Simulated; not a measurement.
# Ce2Sb2Os2, a composed functional: a self-consistent calculation at fixed positions

Program: an electronic-structure code (development build), plane waves with its own PAW datasets. The cell is a known structure type with other elements put in, then strained and with its atoms displaced. It was generated, and needn't be a real material.

## Input

Lengths are in Å, energies in eV and positions fractional. Keys for the starting density, mixing and convergence are left out.

```yaml
crystal:
  lattice:
    - [4.416405, -0.065628, 0.041593]
    - [-0.065628, 4.39454, -0.014]
    - [0.069434, -0.023372, 7.466514]
  atoms:
    - { symbol: Ce, position: [0.213429, 0.254582, 0.681066] }
    - { symbol: Ce, position: [0.726078, 0.761894, 0.323535] }
    - { symbol: Sb, position: [0.242619, 0.309774, 0.18974] }
    - { symbol: Sb, position: [0.750221, 0.713426, 0.8462] }
    - { symbol: Os, position: [0.769035, 0.261645, 0.987033] }
    - { symbol: Os, position: [0.251201, 0.691677, 0.943987] }
kpoints:
  mp_grid: { grid: [4, 4, 3], shift: [0.5, 0.0, 0.0] }
magnetization:
  spin_polarized: false
scf:
  occupations: { method: fermi_dirac, width: 0.1305 }
  lower_state_search: standard
hamiltonian:
  pseudopotentials: { kind: paw }
  xc: { exchange: r2scan, correlation: pbe }
basis:
  ecutwfc: 500
```

## Result

- Free energy: -48964.9349 eV per cell, -8160.8225 eV per atom (its zero depends on the PAW datasets)
- Energy extrapolated to zero smearing: -48964.5978 eV per cell
- Valence electrons: 86
- k-points at the start of the run: 24
- Spin: not polarised

Electrons near each atom are the smooth valence density's integral over a sphere (radii in Å: Ce 1.40, Sb 1.40, Os 1.40). The spheres may overlap, only waves up to 11 Å⁻¹ are summed, and the values aren't ionic charges.

| Atom | Electrons |
|---|---|
| Ce 1 | 9.40 |
| Ce 2 | 9.28 |
| Sb 3 | 13.42 |
| Sb 4 | 14.14 |
| Os 5 | 15.28 |
| Os 6 | 15.46 |

Long-wave Fourier components of the smooth valence density, as its integral over the cell times exp(-iG·r), in electrons:

| h k l | d, Å | Re | Im |
|---|---|---|---|
| 0 0 1 | 7.465 | 32.2 | 4.91 |
| 1 0 0 | 4.414 | 2.54 | -0.06 |
| 0 1 0 | 4.393 | -11.8 | -0.37 |
| 1 0 1 | 3.831 | -2.98 | 4.33 |
| 0 1 -1 | 3.796 | 1.36 | 1.18 |
| 0 1 1 | 3.776 | -16.4 | 0.28 |
| 1 0 -1 | 3.769 | 5.54 | 0.60 |
| 0 0 2 | 3.733 | -0.08 | 11.9 |
| 1 -1 0 | 3.161 | 8.28 | 8.04 |
| 1 1 0 | 3.069 | -8.57 | 1.06 |
| 1 -1 1 | 2.929 | -9.03 | -1.16 |
| 1 -1 -1 | 2.893 | -16.0 | 6.73 |
| 1 0 2 | 2.877 | -15.4 | 3.96 |
| 0 1 -2 | 2.853 | 23.1 | 2.14 |

This state isn't known to be the ground state.
